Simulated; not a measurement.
# Fe6F6Sc, r2SCAN: a self-consistent calculation at fixed positions

Program: an electronic-structure code (development build), plane waves with its own PAW datasets. The cell is a known structure type with other elements put in, at an estimated volume. It was generated, and needn't be a real material.

## Input

Lengths are in Å, energies in eV and positions fractional. Keys for the starting density, mixing and convergence are left out.

```yaml
crystal:
  lattice:
    - [0.0, 0.0, 4.678086]
    - [3.937008, -4.021996, 2.339043]
    - [3.937008, 4.021996, -2.339043]
  atoms:
    - { symbol: Fe, position: [0.5, 0.757, 0.757] }
    - { symbol: Fe, position: [0.5, 0.243, 0.243] }
    - { symbol: F, position: [0.335, 0.165, 0.835] }
    - { symbol: F, position: [0.665, 0.835, 0.165] }
    - { symbol: F, position: [0.0, 0.336, 0.336] }
    - { symbol: F, position: [0.0, 0.664, 0.664] }
    - { symbol: Sc, position: [0.0, 0.0, 0.0] }
    - { symbol: F, position: [0.345, 0.655, 0.345] }
    - { symbol: F, position: [0.655, 0.345, 0.655] }
    - { symbol: Fe, position: [0.5, 0.0, 0.5] }
    - { symbol: Fe, position: [0.0, 0.0, 0.5] }
    - { symbol: Fe, position: [0.5, 0.5, 0.0] }
    - { symbol: Fe, position: [0.0, 0.5, 0.0] }
kpoints:
  mp_grid: { grid: [5, 3, 3], shift: [0.5, 0.0, 0.0] }
magnetization:
  spin_polarized: false
scf:
  occupations: { method: fermi_dirac }
  lower_state_search: "off"
hamiltonian:
  pseudopotentials: { kind: paw }
  xc: r2scan
basis:
  ecutwfc: 500
```

## Result

- Free energy: -33896.2933 eV per cell, -2607.4072 eV per atom (its zero depends on the PAW datasets)
- Energy extrapolated to zero smearing: -33895.8738 eV per cell
- Valence electrons: 149
- k-points at the start of the run: 16
- Spin: not polarised

Electrons near each atom are the smooth valence density's integral over a sphere (radii in Å: Fe 1.40, F 0.96, Sc 1.40). The spheres may overlap, only waves up to 11 Å⁻¹ are summed, and the values aren't ionic charges.

| Atom | Electrons |
|---|---|
| Fe 1 | 15.72 |
| Fe 2 | 15.72 |
| F 3 | 6.68 |
| F 4 | 6.68 |
| F 5 | 6.66 |
| F 6 | 6.66 |
| Sc 7 | 9.30 |
| F 8 | 6.66 |
| F 9 | 6.66 |
| Fe 10 | 15.68 |
| Fe 11 | 15.68 |
| Fe 12 | 15.68 |
| Fe 13 | 15.68 |

Long-wave Fourier components of the smooth valence density, as its integral over the cell times exp(-iG·r), in electrons:

| h k l | d, Å | Re | Im |
|---|---|---|---|
| 0 1 0 | 5.627 | 2.71 | 0.00 |
| 0 0 1 | 5.627 | 2.71 | 0.00 |
| 1 1 -1 | 4.044 | -19.2 | 0.00 |
| 1 0 0 | 4.044 | -19.2 | 0.00 |
| 0 1 -1 | 4.022 | -16.5 | 0.00 |
| 1 0 -1 | 4.022 | 0.21 | 0.00 |
| 1 1 0 | 4.022 | 0.21 | 0.00 |
| 0 1 1 | 3.937 | -51.8 | 0.00 |
| 1 1 -2 | 2.844 | 0.61 | 0.00 |
| 1 2 -1 | 2.844 | 0.61 | 0.00 |
| 1 -1 0 | 2.844 | 0.60 | 0.00 |
| 1 0 1 | 2.844 | 0.60 | 0.00 |
| 1 0 -2 | 2.821 | 11.8 | 0.00 |
| 1 1 1 | 2.821 | 11.8 | 0.00 |

This state isn't known to be the ground state.
